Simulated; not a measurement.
# SrNiF6Se, BLYP: a self-consistent calculation at fixed positions

Program: an electronic-structure code (development build), plane waves with its own PAW datasets. The cell is a crystal's, with a point defect. It was generated, and needn't be a real material.

## Input

Lengths are in Å, energies in eV and positions fractional. Keys for the starting density, mixing and convergence are left out.

```yaml
crystal:
  lattice:
    - [3.791408, 2.270384, 2.476718]
    - [-3.681718, 2.089789, 2.468072]
    - [-0.101555, -4.444689, 2.550185]
  atoms:
    - { symbol: Sr, position: [0.496757, 0.498791, 0.475031] }
    - { symbol: Ni, position: [0.995853, 0.982494, 0.021634] }
    - { symbol: F, position: [0.26928, 0.898233, 0.241879] }
    - { symbol: F, position: [0.279439, 0.261853, 0.937145] }
    - { symbol: F, position: [0.916696, 0.226572, 0.243226] }
    - { symbol: F, position: [0.690294, 0.092838, 0.72039] }
    - { symbol: F, position: [0.104859, 0.690678, 0.695067] }
    - { symbol: F, position: [0.734084, 0.714006, 0.072514] }
    - { symbol: Se, position: [0.517445, 0.994005, 0.023849] }
kpoints:
  mp_grid: { grid: [4, 4, 4], shift: [0.0, 0.0, 0.5] }
magnetization:
  spin_polarized: true
  magnetic_field: 7.61
scf:
  occupations: { method: methfessel_paxton, width: 0.1002 }
hamiltonian:
  pseudopotentials: { kind: paw }
  xc: blyp
basis:
  ecutwfc: 420
```

## Result

- Free energy: -19747.7067 eV per cell, -2194.1896 eV per atom (its zero depends on the PAW datasets)
- Energy extrapolated to zero smearing: -19747.7080 eV per cell
- Valence electrons: 86
- k-points at the start of the run: 32
- Spin: collinear
- Total spin moment of the cell: about 2.0 μB

Electrons near each atom are the smooth valence density's integral over a sphere (radii in Å: Sr 1.40, Ni 1.38, F 0.96, Se 1.40). The spheres may overlap, only waves up to 11 Å⁻¹ are summed, and the values aren't ionic charges. The spin moments are the program's own, from other spheres that don't overlap.

| Atom | Electrons | Spin moment, μB |
|---|---|---|
| Sr 1 | 7.89 | 0.00 |
| Ni 2 | 19.09 | 1.43 |
| F 3 | 6.84 | 0.06 |
| F 4 | 6.74 | 0.05 |
| F 5 | 6.83 | 0.09 |
| F 6 | 6.72 | 0.04 |
| F 7 | 6.66 | 0.04 |
| F 8 | 6.80 | 0.06 |
| Se 9 | 15.88 | 0.03 |

Long-wave Fourier components of the smooth valence density, as its integral over the cell times exp(-iG·r), in electrons:

| h k l | d, Å | Re | Im |
|---|---|---|---|
| 0 0 1 | 5.018 | 30.9 | -5.93 |
| 1 0 0 | 4.948 | 1.46 | 0.63 |
| 0 1 0 | 4.823 | 29.2 | 1.95 |
| 1 0 -1 | 3.880 | 5.37 | 3.35 |
| 1 -1 0 | 3.733 | 3.53 | 0.85 |
| 0 1 -1 | 3.721 | 29.9 | 5.72 |
| 0 1 1 | 3.276 | 28.8 | -4.64 |
| 1 0 1 | 3.250 | 5.57 | 0.01 |
| 1 1 0 | 3.229 | 6.02 | 4.16 |
| 1 -1 -1 | 3.046 | 9.52 | 4.05 |
| 1 1 -1 | 3.001 | 8.11 | 3.15 |
| 1 -1 1 | 2.947 | 10.9 | -4.67 |
| 0 0 2 | 2.509 | 12.6 | -11.2 |
| 1 1 1 | 2.498 | -27.5 | -4.70 |

This state isn't known to be the ground state.
